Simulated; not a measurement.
# Pt2Mg2, r2SCAN: a self-consistent calculation at fixed positions

Program: an electronic-structure code (development build), plane waves with its own PAW datasets. The cell is disordered. It was generated, and needn't be a real material.

## Input

Lengths are in Å, energies in eV and positions fractional. Keys for the starting density, mixing and convergence are left out.

```yaml
crystal:
  lattice:
    - [4.34844, 0.70307, 0.091259]
    - [0.993393, 4.238793, -0.452846]
    - [-0.111701, -0.368325, 3.863677]
  atoms:
    - { symbol: Pt, position: [0.827404, 0.166314, 0.647039] }
    - { symbol: Pt, position: [0.005478, 0.753536, 0.054037] }
    - { symbol: Mg, position: [0.482337, 0.797132, 0.713512] }
    - { symbol: Mg, position: [0.295442, 0.23401, 0.313234] }
kpoints:
  mp_grid: { grid: [5, 5, 5], shift: [0.5, 0.0, 0.0] }
magnetization:
  spin_polarized: false
scf:
  occupations: { method: fermi_dirac }
  lower_state_search: "off"
hamiltonian:
  pseudopotentials: { kind: paw }
  xc: r2scan
basis:
  ecutwfc: 500
```

## Result

- Free energy: -28927.4210 eV per cell, -7231.8553 eV per atom (its zero depends on the PAW datasets)
- Energy extrapolated to zero smearing: -28927.3924 eV per cell
- Valence electrons: 56
- k-points at the start of the run: 63
- Spin: not polarised

Electrons near each atom are the smooth valence density's integral over a sphere (radii in Å: Pt 1.40, Mg 1.40). The spheres may overlap, only waves up to 11 Å⁻¹ are summed, and the values aren't ionic charges.

| Atom | Electrons |
|---|---|
| Pt 1 | 17.22 |
| Pt 2 | 17.17 |
| Mg 3 | 9.35 |
| Mg 4 | 9.27 |

Long-wave Fourier components of the smooth valence density, as its integral over the cell times exp(-iG·r), in electrons:

| h k l | d, Å | Re | Im |
|---|---|---|---|
| 1 0 0 | 4.075 | 9.74 | 2.99 |
| 0 1 0 | 3.966 | 10.0 | 1.48 |
| 0 0 1 | 3.797 | -0.38 | 6.48 |
| 1 1 0 | 3.608 | 4.43 | 7.02 |
| 0 1 -1 | 3.082 | -2.06 | 11.9 |
| 1 0 1 | 2.862 | -3.65 | -7.74 |
| 1 1 -1 | 2.816 | -13.5 | -2.52 |
| 1 0 -1 | 2.700 | 21.0 | 1.53 |
| 0 1 1 | 2.496 | -6.17 | 19.0 |
| 1 1 1 | 2.452 | 7.82 | 20.4 |
| 1 -1 0 | 2.420 | -1.20 | 2.14 |
| 1 -1 1 | 2.209 | -14.4 | -21.9 |
| 2 1 0 | 2.180 | 6.99 | 25.2 |
| 1 2 0 | 2.130 | 2.54 | -2.18 |

This state isn't known to be the ground state.
